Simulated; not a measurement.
# Bi2O4BGd, revPBE: a self-consistent calculation at fixed positions

Program: an electronic-structure code (development build), plane waves with its own PAW datasets. The cell is a known structure type with other elements put in, then strained and with its atoms displaced. It was generated, and needn't be a real material.

## Input

Lengths are in Å, energies in eV and positions fractional. Keys for the starting density, mixing and convergence are left out.

```yaml
crystal:
  lattice:
    - [3.635032, -0.016003, -0.019987]
    - [-0.016003, 3.452542, 0.078049]
    - [-0.046009, 0.179668, 8.378936]
  atoms:
    - { symbol: Bi, position: [0.514789, 0.502112, 0.717511] }
    - { symbol: Bi, position: [0.497057, 0.502642, 0.283857] }
    - { symbol: O, position: [0.498052, 0.004924, 0.843268] }
    - { symbol: O, position: [0.005321, 0.500884, 0.846139] }
    - { symbol: O, position: [0.505596, 0.995739, 0.160312] }
    - { symbol: O, position: [0.994618, 0.498672, 0.153069] }
    - { symbol: B, position: [0.991494, 0.001236, 0.499983] }
    - { symbol: Gd, position: [0.991111, 0.996559, 0.004462] }
kpoints:
  mp_grid: { grid: [5, 5, 2], shift: [0.0, 0.5, 0.0] }
magnetization:
  spin_polarized: false
scf:
  occupations: { method: fermi_dirac }
  lower_state_search: "off"
hamiltonian:
  pseudopotentials: { kind: paw }
  xc: revpbe
basis:
  ecutwfc: 420
```

## Result

- Free energy: -36574.0398 eV per cell, -4571.7550 eV per atom (its zero depends on the PAW datasets)
- Energy extrapolated to zero smearing: -36573.7182 eV per cell
- Valence electrons: 75
- k-points at the start of the run: 26
- Spin: not polarised

Electrons near each atom are the smooth valence density's integral over a sphere (radii in Å: Bi 1.40, O 0.95, B 1.15, Gd 1.40). The spheres may overlap, only waves up to 11 Å⁻¹ are summed, and the values aren't ionic charges.

| Atom | Electrons |
|---|---|
| Bi 1 | 13.22 |
| Bi 2 | 13.24 |
| O 3 | 5.92 |
| O 4 | 5.88 |
| O 5 | 5.94 |
| O 6 | 5.90 |
| B 7 | 2.14 |
| Gd 8 | 16.55 |

Long-wave Fourier components of the smooth valence density, as its integral over the cell times exp(-iG·r), in electrons:

| h k l | d, Å | Re | Im |
|---|---|---|---|
| 0 0 1 | 8.372 | 21.1 | -0.48 |
| 0 0 2 | 4.186 | -11.5 | -0.49 |
| 1 0 0 | 3.635 | -4.67 | 1.58 |
| 0 1 0 | 3.450 | -4.47 | 0.47 |
| 1 0 -1 | 3.347 | 14.5 | 0.73 |
| 1 0 1 | 3.321 | 13.5 | 0.26 |
| 0 1 1 | 3.240 | 13.4 | -0.22 |
| 0 1 -1 | 3.142 | 12.8 | 0.57 |
| 0 0 3 | 2.791 | 0.51 | -0.72 |
| 1 0 -2 | 2.759 | 23.6 | 0.84 |
| 1 0 2 | 2.730 | 24.9 | -0.68 |
| 0 1 2 | 2.722 | 23.2 | -0.54 |
| 0 1 -2 | 2.607 | 21.7 | 0.55 |
| 1 -1 0 | 2.513 | 6.51 | 0.16 |

This state isn't known to be the ground state.
